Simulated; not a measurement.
# Ga, LDA: a self-consistent calculation at fixed positions

Program: an electronic-structure code (development build), plane waves with its own PAW datasets. The system is an isolated atom, molecule or cluster in a periodic box.

## Input

Lengths are in Å, energies in eV and positions fractional. Keys for the starting density, mixing and convergence are left out.

```yaml
crystal:
  lattice:
    - [8.303697, 0.0, 0.0]
    - [0.0, 8.509412, 0.0]
    - [0.0, 0.0, 8.088531]
  atoms:
    - { symbol: Ga, position: [0.5, 0.5, 0.5], spin: 1.0 }
kpoints:
  mp_grid: { grid: [1, 1, 1], shift: [0.0, 0.0, 0.0] }
magnetization:
  spin_polarized: true
scf:
  occupations: { method: fermi_dirac, width: 0.0272 }
hamiltonian:
  pseudopotentials: { kind: paw }
  xc: lda
basis:
  ecutwfc: 420
```

## Result

- Free energy: -3703.5464 eV per cell, -3703.5464 eV per atom (its zero depends on the PAW datasets)
- Energy extrapolated to zero smearing: -3703.5214 eV per cell
- Valence electrons: 13
- k-points at the start of the run: 1
- Spin: collinear
- Total spin moment of the cell: about 1.0 μB

Electrons near each atom are the smooth valence density's integral over a sphere (radii in Å: Ga 1.40). The spheres may overlap, only waves up to 11 Å⁻¹ are summed, and the values aren't ionic charges. The spin moments are the program's own, from other spheres that don't overlap.

| Atom | Electrons | Spin moment, μB |
|---|---|---|
| Ga 1 | 11.51 | 0.98 |

Long-wave Fourier components of the smooth valence density, as its integral over the cell times exp(-iG·r), in electrons:

| h k l | d, Å | Re | Im |
|---|---|---|---|
| 0 1 0 | 8.509 | -12.2 | 0.00 |
| 1 0 0 | 8.304 | -12.2 | 0.00 |
| 0 0 1 | 8.088 | -12.2 | 0.00 |
| 1 1 0 | 5.943 | 11.5 | 0.00 |
| 1 -1 0 | 5.943 | 11.5 | 0.00 |
| 0 1 1 | 5.863 | 11.5 | 0.00 |
| 0 1 -1 | 5.863 | 11.5 | 0.00 |
| 1 0 1 | 5.794 | 11.5 | 0.00 |
| 1 0 -1 | 5.794 | 11.5 | 0.00 |
| 1 1 1 | 4.789 | -10.9 | 0.00 |
| 1 1 -1 | 4.789 | -10.9 | 0.00 |
| 1 -1 1 | 4.789 | -10.9 | 0.00 |
| 1 -1 -1 | 4.789 | -10.9 | 0.00 |
| 0 2 0 | 4.255 | 10.4 | 0.00 |

This state isn't known to be the ground state.
